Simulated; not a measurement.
# O4Zr2, a composed functional: a self-consistent calculation at fixed positions

Program: an electronic-structure code (development build), plane waves with its own PAW datasets. The cell is strained, with displaced atoms. It was generated, and needn't be a real material.

## Input

Lengths are in Å, energies in eV and positions fractional. Keys for the starting density, mixing and convergence are left out.

```yaml
crystal:
  lattice:
    - [3.62188296, -0.00321652, 0.00301367]
    - [-0.00321652, 3.62822336, -0.00897757]
    - [0.00434798, -0.01295238, 5.22584469]
  atoms:
    - { symbol: O, position: [0.00045059, 0.50374293, 0.04560961] }
    - { symbol: O, position: [0.99932616, 0.49817918, 0.54626751] }
    - { symbol: O, position: [0.50356179, 6.755e-05, 0.44878614] }
    - { symbol: O, position: [0.5059434, 0.99810862, 0.95006037] }
    - { symbol: Zr, position: [0.00245648, 0.00116156, 0.00234953] }
    - { symbol: Zr, position: [0.49583317, 0.50311356, 0.50376537] }
kpoints:
  mp_grid: { grid: [5, 5, 4], shift: [0.5, 0.5, 0.0] }
magnetization:
  spin_polarized: false
scf:
  occupations: { method: fermi_dirac }
  lower_state_search: "off"
hamiltonian:
  pseudopotentials: { kind: paw }
  xc: { exchange: { slater: 0.86, b88: 0.14 }, correlation: lda }
basis:
  ecutwfc: 420
```

## Result

- Free energy: -10436.8896 eV per cell, -1739.4816 eV per atom (its zero depends on the PAW datasets)
- Energy extrapolated to zero smearing: -10436.8896 eV per cell
- Valence electrons: 48
- k-points at the start of the run: 51
- Spin: not polarised

Electrons near each atom are the smooth valence density's integral over a sphere (radii in Å: O 0.95, Zr 1.40). The spheres may overlap, only waves up to 11 Å⁻¹ are summed, and the values aren't ionic charges.

| Atom | Electrons |
|---|---|
| O 1 | 5.97 |
| O 2 | 5.97 |
| O 3 | 5.95 |
| O 4 | 5.96 |
| Zr 5 | 11.78 |
| Zr 6 | 11.77 |

Long-wave Fourier components of the smooth valence density, as its integral over the cell times exp(-iG·r), in electrons:

| h k l | d, Å | Re | Im |
|---|---|---|---|
| 0 0 1 | 5.226 | 0.02 | 0.06 |
| 0 1 0 | 3.628 | 0.00 | 0.21 |
| 0 1 -1 | 2.987 | 11.8 | 0.33 |
| 1 0 1 | 2.979 | 11.7 | -0.08 |
| 1 0 -1 | 2.974 | 11.8 | 0.28 |
| 0 1 1 | 2.973 | 11.8 | -0.23 |
| 0 0 2 | 2.613 | 24.1 | -0.01 |
| 1 -1 0 | 2.566 | -6.60 | 0.42 |
| 1 1 0 | 2.561 | -6.60 | 0.16 |
| 1 -1 1 | 2.307 | -0.07 | -0.18 |
| 1 1 -1 | 2.302 | -0.05 | -0.01 |
| 1 -1 -1 | 2.299 | 0.06 | -0.28 |
| 1 1 1 | 2.298 | 0.02 | 0.08 |
| 0 1 -2 | 2.125 | -0.22 | -7.60 |

This state isn't known to be the ground state.
